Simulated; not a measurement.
# AlMg3F3RbCa, a composed functional: a self-consistent calculation at fixed positions

Program: an electronic-structure code (development build), plane waves with its own PAW datasets. The cell is a stack of two films. It was generated, and needn't be a real material.

## Input

Lengths are in Å, energies in eV and positions fractional. Keys for the starting density, mixing and convergence are left out.

```yaml
crystal:
  lattice:
    - [4.465432, -0.014234, -0.039743]
    - [0.014234, -4.41482, -0.018635]
    - [-0.084531, 0.039636, 9.175839]
  atoms:
    - { symbol: Al, position: [0.278216, 0.318618, 0.335383] }
    - { symbol: Mg, position: [0.785711, 0.796326, 0.346717] }
    - { symbol: Mg, position: [0.773479, 0.276218, 0.111249] }
    - { symbol: Mg, position: [0.308234, 0.808488, 0.121783] }
    - { symbol: F, position: [0.719026, 0.653837, 0.803303] }
    - { symbol: F, position: [0.202588, 0.159372, 0.818702] }
    - { symbol: F, position: [0.686832, 0.145677, 0.584517] }
    - { symbol: Rb, position: [0.214082, 0.645296, 0.579786] }
    - { symbol: Ca, position: [0.708848, 0.147861, 0.823588] }
kpoints:
  mp_grid: { grid: [4, 4, 2], shift: [0.5, 0.5, 0.0] }
magnetization:
  spin_polarized: false
scf:
  occupations: { method: gaussian, width: 0.038 }
  lower_state_search: "off"
hamiltonian:
  pseudopotentials: { kind: paw }
  xc: { exchange: { slater: 0.1, b88: 0.9 }, correlation: pbesol }
basis:
  ecutwfc: 420
```

## Result

- Free energy: -13831.2188 eV per cell, -1536.8021 eV per atom (its zero depends on the PAW datasets)
- Energy extrapolated to zero smearing: -13831.2155 eV per cell
- Valence electrons: 73
- k-points at the start of the run: 16
- Spin: not polarised

Electrons near each atom are the smooth valence density's integral over a sphere (radii in Å: Al 1.40, Mg 1.40, F 0.96, Rb 1.40, Ca 1.40). The spheres may overlap, only waves up to 11 Å⁻¹ are summed, and the values aren't ionic charges.

| Atom | Electrons |
|---|---|
| Al 1 | 1.95 |
| Mg 2 | 8.87 |
| Mg 3 | 8.95 |
| Mg 4 | 8.87 |
| F 5 | 6.71 |
| F 6 | 6.70 |
| F 7 | 6.67 |
| Rb 8 | 7.53 |
| Ca 9 | 8.73 |

Long-wave Fourier components of the smooth valence density, as its integral over the cell times exp(-iG·r), in electrons:

| h k l | d, Å | Re | Im |
|---|---|---|---|
| 0 0 1 | 9.175 | 3.60 | 5.62 |
| 0 0 2 | 4.587 | -9.43 | -3.39 |
| 1 0 0 | 4.465 | -2.51 | 14.3 |
| 0 1 0 | 4.415 | 7.72 | -0.17 |
| 1 0 -1 | 4.043 | -0.12 | 0.96 |
| 0 1 -1 | 3.991 | -8.80 | -8.11 |
| 1 0 1 | 3.986 | -2.86 | -2.51 |
| 0 1 1 | 3.965 | 12.5 | -5.86 |
| 1 0 -2 | 3.229 | 8.49 | -8.79 |
| 0 1 -2 | 3.194 | 0.72 | -3.83 |
| 1 0 2 | 3.171 | -8.93 | -1.77 |
| 0 1 2 | 3.167 | -4.82 | 1.34 |
| 1 1 0 | 3.149 | 7.08 | 1.40 |
| 1 -1 0 | 3.129 | -10.9 | 2.21 |

This state isn't known to be the ground state.
